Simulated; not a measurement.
# YRbS2, r2SCAN: a self-consistent calculation at fixed positions

Program: an electronic-structure code (development build), plane waves with its own PAW datasets. The cell is a slab in vacuum. It was generated, and needn't be a real material.

## Input

Lengths are in Å, energies in eV and positions fractional. Keys for the starting density, mixing and convergence are left out.

```yaml
crystal:
  lattice:
    - [7.893736, 0.0, 0.0]
    - [1.052196, -3.80516, 0.0]
    - [0.0, 0.0, 10.907918]
  atoms:
    - { symbol: "Y", position: [0.478519, 0.44952, 0.044156] }
    - { symbol: Rb, position: [0.944274, 0.684433, 0.210482] }
    - { symbol: S, position: [0.634626, 0.352715, 0.289352] }
    - { symbol: S, position: [0.283256, 0.007482, 0.13734] }
kpoints:
  mp_grid: { grid: [3, 5, 1], shift: [0.5, 0.0, 0.0] }
magnetization:
  spin_polarized: false
scf:
  occupations: { method: fermi_dirac }
  lower_state_search: "off"
hamiltonian:
  pseudopotentials: { kind: paw }
  xc: r2scan
basis:
  ecutwfc: 500
```

## Result

- Free energy: -8952.0906 eV per cell, -2238.0227 eV per atom (its zero depends on the PAW datasets)
- Energy extrapolated to zero smearing: -8952.0464 eV per cell
- Valence electrons: 32
- k-points at the start of the run: 8
- Spin: not polarised

Electrons near each atom are the smooth valence density's integral over a sphere (radii in Å: Y 1.40, Rb 1.40, S 1.32). The spheres may overlap, only waves up to 11 Å⁻¹ are summed, and the values aren't ionic charges.

| Atom | Electrons |
|---|---|
| Y 1 | 8.75 |
| Rb 2 | 7.48 |
| S 3 | 5.06 |
| S 4 | 5.29 |

Long-wave Fourier components of the smooth valence density, as its integral over the cell times exp(-iG·r), in electrons:

| h k l | d, Å | Re | Im |
|---|---|---|---|
| 0 0 1 | 10.908 | 13.9 | -21.0 |
| 1 0 0 | 7.608 | -6.84 | 0.13 |
| 1 0 1 | 6.240 | -4.28 | -4.73 |
| 1 0 -1 | 6.240 | -8.35 | -5.01 |
| 0 0 2 | 5.454 | -4.09 | -10.3 |
| 1 0 2 | 4.433 | -13.6 | -4.31 |
| 1 0 -2 | 4.433 | -3.25 | -5.79 |
| 1 1 0 | 3.837 | 4.92 | 3.32 |
| 0 1 0 | 3.805 | -6.71 | -0.26 |
| 2 0 0 | 3.804 | 6.44 | 3.13 |
| 0 0 3 | 3.636 | -0.05 | -0.26 |
| 1 1 1 | 3.619 | 5.17 | 0.30 |
| 1 1 -1 | 3.619 | 1.05 | 2.06 |
| 0 1 1 | 3.593 | -2.14 | 2.89 |

This state isn't known to be the ground state.
